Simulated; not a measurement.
# Bi2Au4, r2SCAN with spin-orbit coupling: a self-consistent calculation at fixed positions

Program: an electronic-structure code (development build), plane waves with its own PAW datasets. The cell is strained, with displaced atoms. It was generated, and needn't be a real material.

## Input

Lengths are in Å, energies in eV and positions fractional. Keys for the starting density, mixing and convergence are left out.

```yaml
crystal:
  lattice:
    - [-0.011153, 3.960305, 4.201034]
    - [4.101574, 0.021842, 4.168039]
    - [4.13265, 3.958387, -0.009235]
  atoms:
    - { symbol: Bi, position: [0.016096, 0.057148, 0.956609] }
    - { symbol: Bi, position: [0.271516, 0.28339, 0.248157] }
    - { symbol: Au, position: [0.66583, 0.600717, 0.619073] }
    - { symbol: Au, position: [0.052711, 0.677162, 0.611361] }
    - { symbol: Au, position: [0.635211, 0.54376, 0.158865] }
    - { symbol: Au, position: [0.673864, 0.146664, 0.626008] }
kpoints:
  mp_grid: { grid: [4, 4, 4], shift: [0.0, 0.0, 0.5] }
magnetization:
  noncollinear: true
  spin_orbit: true
scf:
  occupations: { method: gaussian, width: 0.0233 }
hamiltonian:
  pseudopotentials: { kind: paw_fr }
  xc: r2scan
basis:
  ecutwfc: 500
```

## Result

- Free energy: -77306.9503 eV per cell, -12884.4917 eV per atom (its zero depends on the PAW datasets)
- Energy extrapolated to zero smearing: -77306.9499 eV per cell
- Valence electrons: 106
- k-points at the start of the run: 32
- Spin: spinor wavefunctions, with every site's spin moment under 0.01 μB

Electrons near each atom are the smooth valence density's integral over a sphere (radii in Å: Bi 1.40, Au 1.40). The spheres may overlap, only waves up to 11 Å⁻¹ are summed, and the values aren't ionic charges.

| Atom | Electrons |
|---|---|
| Bi 1 | 12.77 |
| Bi 2 | 12.75 |
| Au 3 | 17.97 |
| Au 4 | 17.98 |
| Au 5 | 17.91 |
| Au 6 | 18.03 |

Long-wave Fourier components of the smooth valence density, as its integral over the cell times exp(-iG·r), in electrons:

| h k l | d, Å | Re | Im |
|---|---|---|---|
| 1 0 0 | 4.731 | -0.88 | 21.5 |
| 0 0 1 | 4.729 | -14.7 | 10.3 |
| 1 1 1 | 4.716 | -4.80 | -12.6 |
| 0 1 0 | 4.682 | -16.6 | 0.04 |
| 1 1 0 | 4.189 | 8.77 | -1.12 |
| 0 1 1 | 4.122 | -2.78 | 1.05 |
| 1 0 1 | 3.948 | -11.0 | 1.40 |
| 1 0 -1 | 2.953 | 14.8 | -16.7 |
| 1 2 1 | 2.923 | 11.9 | 3.90 |
| 2 1 1 | 2.882 | 13.7 | -14.8 |
| 0 1 -1 | 2.865 | 15.2 | -15.3 |
| 1 1 2 | 2.859 | 12.9 | -3.25 |
| 1 -1 0 | 2.844 | 15.2 | -14.1 |
| 2 1 0 | 2.518 | 13.2 | 24.6 |

This state isn't known to be the ground state.
